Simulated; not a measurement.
# O8Ta2In2, PBE: a self-consistent calculation at fixed positions

Program: an electronic-structure code (development build), plane waves with its own PAW datasets. The cell is disordered. It was generated, and needn't be a real material.

## Input

Lengths are in Å, energies in eV and positions fractional. Keys for the starting density, mixing and convergence are left out.

```yaml
crystal:
  lattice:
    - [5.41295, -0.236305, -0.279895]
    - [-0.135185, 6.167415, 0.541173]
    - [0.521846, 0.323075, 4.614393]
  atoms:
    - { symbol: O, position: [0.688401, 0.037907, 0.17065] }
    - { symbol: O, position: [0.842739, 0.162102, 0.440453] }
    - { symbol: O, position: [0.660915, 0.643055, 0.428909] }
    - { symbol: O, position: [0.908789, 0.86783, 0.354443] }
    - { symbol: O, position: [0.807168, 0.437295, 0.254036] }
    - { symbol: O, position: [0.997036, 0.079151, 0.769463] }
    - { symbol: O, position: [0.945358, 0.240092, 0.056001] }
    - { symbol: O, position: [0.20968, 0.396242, 0.805717] }
    - { symbol: Ta, position: [0.302296, 0.214738, 0.342868] }
    - { symbol: Ta, position: [0.359651, 0.863591, 0.914469] }
    - { symbol: In, position: [0.622908, 0.314455, 0.788673] }
    - { symbol: In, position: [0.855255, 0.711302, 0.843036] }
kpoints:
  mp_grid: { grid: [4, 3, 4], shift: [0.0, 0.5, 0.5] }
magnetization:
  spin_polarized: false
scf:
  occupations: { method: fermi_dirac }
  lower_state_search: "off"
hamiltonian:
  pseudopotentials: { kind: paw }
  xc: pbe
basis:
  ecutwfc: 420
```

## Result

- Free energy: -35567.5084 eV per cell, -2963.9590 eV per atom (its zero depends on the PAW datasets)
- Energy extrapolated to zero smearing: -35567.3725 eV per cell
- Valence electrons: 100
- k-points at the start of the run: 24
- Spin: not polarised

Electrons near each atom are the smooth valence density's integral over a sphere (radii in Å: O 0.95, Ta 1.40, In 1.40). The spheres may overlap, only waves up to 11 Å⁻¹ are summed, and the values aren't ionic charges.

| Atom | Electrons |
|---|---|
| O 1 | 5.48 |
| O 2 | 5.48 |
| O 3 | 5.41 |
| O 4 | 5.39 |
| O 5 | 5.45 |
| O 6 | 5.49 |
| O 7 | 5.49 |
| O 8 | 5.42 |
| Ta 9 | 10.66 |
| Ta 10 | 10.76 |
| In 11 | 11.60 |
| In 12 | 11.54 |

Long-wave Fourier components of the smooth valence density, as the integral over the cell of the density times exp(-iG·r), in electrons:

| h k l | d, Å | Re | Im |
|---|---|---|---|
| 0 1 0 | 6.100 | 6.63 | -12.9 |
| 1 0 0 | 5.399 | 5.55 | 17.1 |
| 0 0 1 | 4.589 | 7.64 | 5.34 |
| 1 -1 0 | 4.213 | 7.57 | -6.13 |
| 0 1 1 | 3.982 | -3.71 | -1.06 |
| 1 1 0 | 3.892 | -1.03 | -3.82 |
| 1 0 1 | 3.623 | 4.25 | -3.73 |
| 0 1 -1 | 3.417 | 6.18 | 8.61 |
| 1 0 -1 | 3.383 | -3.66 | -2.00 |
| 1 1 1 | 3.217 | -2.87 | 2.88 |
| 1 -1 -1 | 3.192 | -18.2 | 1.84 |
| 0 2 0 | 3.050 | -15.6 | 2.88 |
| 1 -1 1 | 3.022 | -7.89 | 1.34 |
| 1 1 -1 | 2.769 | 2.07 | -7.99 |

This state isn't known to be the ground state.
